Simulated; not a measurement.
# Gd2S4, a composed functional: a self-consistent calculation at fixed positions

Program: an electronic-structure code (development build), plane waves with its own PAW datasets. The cell matches entry 4343635 of the Crystallography Open Database, at 0.975 times its volume per atom.

## Input

Lengths are in Å, energies in eV and positions fractional. Keys for the starting density, mixing and convergence are left out.

```yaml
crystal:
  lattice:
    - [0.0, 3.908091, 3.908091]
    - [3.908091, 0.0, 3.908091]
    - [3.908091, 3.908091, 0.0]
  atoms:
    - { symbol: Gd, position: [0.0, 0.0, 0.0] }
    - { symbol: Gd, position: [0.25, 0.25, 0.25] }
    - { symbol: S, position: [0.625, 0.625, 0.625] }
    - { symbol: S, position: [0.125, 0.625, 0.625] }
    - { symbol: S, position: [0.625, 0.625, 0.125] }
    - { symbol: S, position: [0.625, 0.125, 0.625] }
kpoints:
  mp_grid: { grid: [4, 4, 4], shift: [0.0, 0.0, 0.0] }
magnetization:
  spin_polarized: false
scf:
  occupations: { method: fermi_dirac }
  lower_state_search: standard
hamiltonian:
  pseudopotentials: { kind: paw }
  xc: { exchange: r2scan, correlation: pbe }
basis:
  ecutwfc: 500
```

## Result

- Free energy: -22300.6267 eV per cell, -3716.7711 eV per atom (its zero depends on the PAW datasets)
- Energy extrapolated to zero smearing: -22300.5329 eV per cell
- Valence electrons: 60
- k-points at the start of the run: 36 (the crystal's symmetry wasn't imposed)
- Spin: not polarised

Electrons near each atom are the smooth valence density's integral over a sphere (radii in Å: Gd 1.40, S 1.32). The spheres may overlap, only waves up to 11 Å⁻¹ are summed, and the values aren't ionic charges.

| Atom | Electrons |
|---|---|
| Gd 1 | 15.82 |
| Gd 2 | 15.82 |
| S 3 | 5.26 |
| S 4 | 5.26 |
| S 5 | 5.26 |
| S 6 | 5.26 |

Long-wave Fourier components of the smooth valence density, as its integral over the cell times exp(-iG·r), in electrons:

| h k l | d, Å | Re | Im |
|---|---|---|---|
| 0 0 1 | 4.513 | 7.69 | -7.69 |
| 0 1 0 | 4.513 | 7.69 | -7.69 |
| 1 0 0 | 4.513 | 7.69 | -7.69 |
| 1 1 1 | 4.513 | 7.69 | 7.69 |
| 0 1 -1 | 2.763 | 19.5 | 0.00 |
| 1 0 -1 | 2.763 | 19.5 | 0.00 |
| 1 1 2 | 2.763 | 19.5 | 0.00 |
| 1 2 1 | 2.763 | 19.5 | 0.00 |
| 1 -1 0 | 2.763 | 19.5 | 0.00 |
| 2 1 1 | 2.763 | 19.5 | 0.00 |
| 0 1 2 | 2.357 | 10.6 | 10.6 |
| 0 2 1 | 2.357 | 10.6 | 10.6 |
| 1 0 2 | 2.357 | 10.6 | 10.6 |
| 1 1 -1 | 2.357 | 10.6 | -10.6 |

This state isn't known to be the ground state.
